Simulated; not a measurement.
# Ga4Th4, PBE: a self-consistent calculation at fixed positions

Program: an electronic-structure code (development build), plane waves with its own PAW datasets. The cell is a known structure type with other elements put in, then strained and with its atoms displaced. It was generated, and needn't be a real material.

## Input

Lengths are in Å, energies in eV and positions fractional. Keys for the starting density, mixing and convergence are left out.

```yaml
crystal:
  lattice:
    - [0.023495, 4.340607, 0.004486]
    - [4.361811, 0.023495, 0.008556]
    - [2.169897, 2.170118, -11.578766]
  atoms:
    - { symbol: Ga, position: [0.334636, 0.33982, 0.321542] }
    - { symbol: Ga, position: [0.08123, 0.585949, 0.830467] }
    - { symbol: Ga, position: [0.406503, 0.915038, 0.17016] }
    - { symbol: Ga, position: [0.67043, 0.673147, 0.670381] }
    - { symbol: Th, position: [0.174522, 0.190424, 0.608591] }
    - { symbol: Th, position: [0.966742, 0.456609, 0.100225] }
    - { symbol: Th, position: [0.519648, 0.058133, 0.900061] }
    - { symbol: Th, position: [0.821306, 0.814665, 0.395216] }
kpoints:
  mp_grid: { grid: [4, 4, 2], shift: [0.5, 0.5, 0.5] }
magnetization:
  spin_polarized: false
scf:
  occupations: { method: fermi_dirac }
  lower_state_search: "off"
hamiltonian:
  pseudopotentials: { kind: paw }
  xc: pbe
basis:
  ecutwfc: 420
```

## Result

- Free energy: -68070.5980 eV per cell, -8508.8247 eV per atom (its zero depends on the PAW datasets)
- Energy extrapolated to zero smearing: -68070.4582 eV per cell
- Valence electrons: 100
- k-points at the start of the run: 16
- Spin: not polarised

Electrons near each atom are the smooth valence density's integral over a sphere (radii in Å: Ga 1.40, Th 1.40). The spheres may overlap, only waves up to 11 Å⁻¹ are summed, and the values aren't ionic charges.

| Atom | Electrons |
|---|---|
| Ga 1 | 12.04 |
| Ga 2 | 12.08 |
| Ga 3 | 12.09 |
| Ga 4 | 12.06 |
| Th 5 | 8.46 |
| Th 6 | 8.48 |
| Th 7 | 8.48 |
| Th 8 | 8.46 |

Long-wave Fourier components of the smooth valence density, as its integral over the cell times exp(-iG·r), in electrons:

| h k l | d, Å | Re | Im |
|---|---|---|---|
| 0 0 1 | 11.585 | 1.20 | -0.12 |
| 0 0 2 | 5.793 | -16.7 | -0.75 |
| 0 1 0 | 4.289 | -5.83 | 7.17 |
| 0 1 1 | 4.283 | -7.82 | -6.73 |
| 1 0 0 | 4.268 | -4.35 | -8.73 |
| 1 0 1 | 4.265 | -9.14 | 4.60 |
| 0 0 3 | 3.862 | 1.12 | 1.52 |
| 0 1 -1 | 3.804 | 10.2 | 9.99 |
| 0 1 2 | 3.792 | 11.5 | -10.8 |
| 1 0 -1 | 3.787 | 10.7 | -13.5 |
| 1 0 2 | 3.781 | 11.4 | 11.3 |
| 0 1 -2 | 3.182 | 0.03 | 1.04 |
| 1 0 -2 | 3.171 | 0.07 | 0.67 |
| 0 1 3 | 3.170 | 1.62 | -1.10 |

This state isn't known to be the ground state.
